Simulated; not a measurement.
# Pt4Bi4, PBE: a self-consistent calculation at fixed positions

Program: an electronic-structure code (development build), plane waves with its own PAW datasets. The cell is a known structure type with other elements put in, then strained and with its atoms displaced. It was generated, and needn't be a real material.

## Input

Lengths are in Å, energies in eV and positions fractional. Keys for the starting density, mixing and convergence are left out.

```yaml
crystal:
  lattice:
    - [5.721643, 0.063493, 0.081085]
    - [0.063493, 5.796523, 0.116578]
    - [0.081085, 0.116578, 5.77271]
  atoms:
    - { symbol: Pt, position: [0.153893, 0.205877, 0.16182] }
    - { symbol: Pt, position: [0.351624, 0.837894, 0.635709] }
    - { symbol: Pt, position: [0.64753, 0.35974, 0.833976] }
    - { symbol: Pt, position: [0.857662, 0.688357, 0.37045] }
    - { symbol: Bi, position: [0.861768, 0.866718, 0.855605] }
    - { symbol: Bi, position: [0.649467, 0.157739, 0.306794] }
    - { symbol: Bi, position: [0.359792, 0.666572, 0.144793] }
    - { symbol: Bi, position: [0.16971, 0.325606, 0.63364] }
kpoints:
  mp_grid: { grid: [3, 3, 3], shift: [0.0, 0.5, 0.5] }
magnetization:
  spin_polarized: false
scf:
  occupations: { method: gaussian, width: 0.0385 }
  lower_state_search: "off"
hamiltonian:
  pseudopotentials: { kind: paw }
  xc: pbe
basis:
  ecutwfc: 420
```

## Result

- Free energy: -99677.6463 eV per cell, -12459.7058 eV per atom (its zero depends on the PAW datasets)
- Energy extrapolated to zero smearing: -99677.6438 eV per cell
- Valence electrons: 132
- k-points at the start of the run: 14
- Spin: not polarised

Electrons near each atom are the smooth valence density's integral over a sphere (radii in Å: Pt 1.40, Bi 1.40). The spheres may overlap, only waves up to 11 Å⁻¹ are summed, and the values aren't ionic charges.

| Atom | Electrons |
|---|---|
| Pt 1 | 16.83 |
| Pt 2 | 16.77 |
| Pt 3 | 16.77 |
| Pt 4 | 16.75 |
| Bi 5 | 12.71 |
| Bi 6 | 12.75 |
| Bi 7 | 12.72 |
| Bi 8 | 12.74 |

Long-wave Fourier components of the smooth valence density, as its integral over the cell times exp(-iG·r), in electrons:

| h k l | d, Å | Re | Im |
|---|---|---|---|
| 0 1 0 | 5.792 | -0.19 | -0.76 |
| 0 0 1 | 5.768 | -2.31 | -1.76 |
| 1 0 0 | 5.719 | -1.22 | -1.64 |
| 0 1 1 | 4.171 | -3.25 | -10.1 |
| 1 0 1 | 4.118 | -2.66 | -3.68 |
| 1 1 0 | 4.113 | -0.98 | -2.11 |
| 1 -1 0 | 4.027 | 4.82 | -1.77 |
| 0 1 -1 | 4.008 | 0.50 | -8.39 |
| 1 0 -1 | 4.006 | -0.72 | 8.76 |
| 1 1 1 | 3.428 | 20.0 | 13.1 |
| 1 -1 -1 | 3.315 | 6.24 | 7.29 |
| 1 -1 1 | 3.289 | 16.8 | -1.03 |
| 1 1 -1 | 3.275 | 12.6 | -9.60 |
| 0 2 0 | 2.896 | -35.2 | 7.06 |

This state isn't known to be the ground state.
